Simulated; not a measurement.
# K2C2F4, a composed functional: a self-consistent calculation at fixed positions

Program: an electronic-structure code (development build), plane waves with its own PAW datasets. The cell is a known structure type with other elements put in, then strained and with its atoms displaced. It was generated, and needn't be a real material.

## Input

Lengths are in Å, energies in eV and positions fractional. Keys for the starting density, mixing and convergence are left out.

```yaml
crystal:
  lattice:
    - [-2.872592, 2.889752, 3.540215]
    - [2.642944, -2.8384, 3.306254]
    - [3.024571, 2.990378, -3.497459]
  atoms:
    - { symbol: K, position: [0.264474, 0.270887, 0.020439] }
    - { symbol: K, position: [0.747225, 0.755414, 0.00893] }
    - { symbol: C, position: [0.47947, 0.976511, 0.479542] }
    - { symbol: C, position: [0.991079, 0.487565, 0.48165] }
    - { symbol: F, position: [0.645218, 0.148767, 0.795159] }
    - { symbol: F, position: [0.156502, 0.366699, 0.511145] }
    - { symbol: F, position: [0.36508, 0.856911, 0.204595] }
    - { symbol: F, position: [0.854502, 0.639857, 0.483437] }
kpoints:
  mp_grid: { grid: [4, 4, 4], shift: [0.0, 0.5, 0.5] }
magnetization:
  spin_polarized: false
scf:
  occupations: { method: fermi_dirac }
  lower_state_search: "off"
hamiltonian:
  pseudopotentials: { kind: paw }
  xc: { exchange: { pbe: 0.39, slater: 0.61 }, correlation: pbe }
basis:
  ecutwfc: 420
```

## Result

- Free energy: -6641.9496 eV per cell, -830.2437 eV per atom (its zero depends on the PAW datasets)
- Energy extrapolated to zero smearing: -6641.8296 eV per cell
- Valence electrons: 54
- k-points at the start of the run: 32
- Spin: not polarised

Electrons near each atom are the smooth valence density's integral over a sphere (radii in Å: K 1.40, C 1.06, F 0.96). The spheres may overlap, only waves up to 11 Å⁻¹ are summed, and the values aren't ionic charges.

| Atom | Electrons |
|---|---|
| K 1 | 7.88 |
| K 2 | 7.89 |
| C 3 | 5.72 |
| C 4 | 6.73 |
| F 5 | 6.86 |
| F 6 | 7.07 |
| F 7 | 7.07 |
| F 8 | 7.08 |

Long-wave Fourier components of the smooth valence density, as its integral over the cell times exp(-iG·r), in electrons:

| h k l | d, Å | Re | Im |
|---|---|---|---|
| 1 0 -1 | 4.508 | -1.22 | 0.51 |
| 1 0 0 | 4.493 | -1.46 | -0.07 |
| 0 1 -1 | 4.416 | -0.35 | -0.43 |
| 0 1 0 | 4.217 | -1.10 | 0.17 |
| 0 0 1 | 4.186 | -1.85 | -2.14 |
| 1 -1 0 | 3.968 | -2.58 | 0.86 |
| 1 1 -1 | 3.417 | 15.9 | -0.37 |
| 1 -1 1 | 2.937 | 8.11 | 0.09 |
| 1 -1 -1 | 2.826 | 8.50 | 0.70 |
| 1 1 -2 | 2.697 | -19.2 | 0.01 |
| 2 0 -1 | 2.669 | -20.0 | -0.19 |
| 1 1 0 | 2.599 | -19.3 | 0.45 |
| 0 2 -1 | 2.516 | -18.8 | 0.23 |
| 0 1 -2 | 2.496 | -13.4 | 0.70 |

This state isn't known to be the ground state.
